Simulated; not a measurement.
# InPSn3, PBE: a self-consistent calculation at fixed positions

Program: an electronic-structure code (development build), plane waves with its own PAW datasets. The cell is a known structure type with other elements put in, then strained and with its atoms displaced. It was generated, and needn't be a real material.

## Input

Lengths are in Å, energies in eV and positions fractional. Keys for the starting density, mixing and convergence are left out.

```yaml
crystal:
  lattice:
    - [3.353494, 5.786135, 0.002828]
    - [-3.318735, 5.766067, -0.007637]
    - [0.010552, -0.0028, 6.784681]
  atoms:
    - { symbol: In, position: [0.336681, 0.33337, 0.502765] }
    - { symbol: P, position: [0.003716, 0.000928, 0.341461] }
    - { symbol: Sn, position: [0.994918, 0.664188, 0.236096] }
    - { symbol: Sn, position: [0.33567, 0.999591, 0.234233] }
    - { symbol: Sn, position: [0.654482, 0.343527, 0.224251] }
kpoints:
  mp_grid: { grid: [3, 3, 3], shift: [0.0, 0.0, 0.0] }
magnetization:
  spin_polarized: false
scf:
  occupations: { method: fermi_dirac }
  lower_state_search: "off"
hamiltonian:
  pseudopotentials: { kind: paw }
  xc: pbe
basis:
  ecutwfc: 420
```

## Result

- Free energy: -24422.3625 eV per cell, -4884.4725 eV per atom (its zero depends on the PAW datasets)
- Energy extrapolated to zero smearing: -24422.2754 eV per cell
- Valence electrons: 60
- k-points at the start of the run: 14
- Spin: not polarised

Electrons near each atom are the smooth valence density's integral over a sphere (radii in Å: In 1.40, P 1.39, Sn 1.40). The spheres may overlap, only waves up to 11 Å⁻¹ are summed, and the values aren't ionic charges.

| Atom | Electrons |
|---|---|
| In 1 | 11.42 |
| P 2 | 4.73 |
| Sn 3 | 12.21 |
| Sn 4 | 12.25 |
| Sn 5 | 12.18 |

Long-wave Fourier components of the smooth valence density, as its integral over the cell times exp(-iG·r), in electrons:

| h k l | d, Å | Re | Im |
|---|---|---|---|
| 0 0 1 | 6.785 | -9.41 | -39.9 |
| 1 0 0 | 5.793 | -2.78 | -9.43 |
| 1 1 0 | 5.776 | -2.07 | 9.35 |
| 0 1 0 | 5.763 | -2.46 | -9.11 |
| 1 0 1 | 4.410 | 2.67 | 7.07 |
| 1 0 -1 | 4.401 | 2.80 | 10.9 |
| 1 1 -1 | 4.400 | 3.85 | -6.63 |
| 0 1 -1 | 4.399 | 2.30 | 9.90 |
| 1 1 1 | 4.396 | 3.39 | -10.7 |
| 0 1 1 | 4.385 | 3.22 | 5.87 |
| 0 0 2 | 3.392 | -18.8 | -4.45 |
| 2 1 0 | 3.344 | -3.79 | 21.8 |
| 1 -1 0 | 3.336 | -1.63 | -23.7 |
| 1 2 0 | 3.326 | -2.71 | -23.1 |

This state isn't known to be the ground state.
